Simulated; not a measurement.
# BiYb2Ge2, PBE: a self-consistent calculation at fixed positions

Program: an electronic-structure code (development build), plane waves with its own PAW datasets. The cell is a known structure type with other elements put in, at an estimated volume. It was generated, and needn't be a real material.

## Input

Lengths are in Å, energies in eV and positions fractional. Keys for the starting density, mixing and convergence are left out.

```yaml
crystal:
  lattice:
    - [-2.138481, 3.42319, 4.408229]
    - [4.276961, 0.0, 0.0]
    - [2.138481, 3.42319, -4.408229]
  atoms:
    - { symbol: Bi, position: [0.0, 0.0, 0.0] }
    - { symbol: Yb, position: [0.72021, 0.22021, 0.27979] }
    - { symbol: Yb, position: [0.27979, 0.77979, 0.72021] }
    - { symbol: Ge, position: [0.7016, 0.5, 0.7016] }
    - { symbol: Ge, position: [0.2984, 0.5, 0.2984] }
kpoints:
  mp_grid: { grid: [4, 5, 4], shift: [0.0, 0.5, 0.0] }
magnetization:
  spin_polarized: false
scf:
  occupations: { method: fermi_dirac, width: 0.0462 }
  lower_state_search: "off"
hamiltonian:
  pseudopotentials: { kind: paw }
  xc: pbe
basis:
  ecutwfc: 420
```

## Result

- Free energy: -48579.1137 eV per cell, -9715.8227 eV per atom (its zero depends on the PAW datasets)
- Energy extrapolated to zero smearing: -48579.0857 eV per cell
- Valence electrons: 91
- k-points at the start of the run: 27
- Spin: not polarised

Electrons near each atom are the smooth valence density's integral over a sphere (radii in Å: Bi 1.40, Yb 1.40, Ge 1.40). The spheres may overlap, only waves up to 11 Å⁻¹ are summed, and the values aren't ionic charges.

| Atom | Electrons |
|---|---|
| Bi 1 | 12.87 |
| Yb 2 | 21.99 |
| Yb 3 | 21.99 |
| Ge 4 | 12.89 |
| Ge 5 | 12.89 |

Long-wave Fourier components of the smooth valence density, as its integral over the cell times exp(-iG·r), in electrons:

| h k l | d, Å | Re | Im |
|---|---|---|---|
| 0 0 1 | 5.407 | -3.12 | 0.00 |
| 1 0 0 | 5.407 | -3.12 | 0.00 |
| 1 0 -1 | 4.408 | -2.58 | 0.00 |
| 0 1 0 | 3.848 | -5.16 | 0.00 |
| 1 -1 -1 | 3.848 | -5.16 | 0.00 |
| 0 1 1 | 3.627 | -20.3 | 0.00 |
| 1 -1 0 | 3.627 | -20.3 | 0.00 |
| 1 0 1 | 3.423 | 27.1 | 0.00 |
| 0 1 -1 | 2.801 | 42.1 | 0.00 |
| 1 1 0 | 2.801 | 42.1 | 0.00 |
| 1 -1 -2 | 2.801 | 42.1 | 0.00 |
| 2 -1 -1 | 2.801 | 42.1 | 0.00 |
| 0 0 2 | 2.704 | -36.6 | 0.00 |
| 2 0 0 | 2.704 | -36.6 | 0.00 |

This state isn't known to be the ground state.
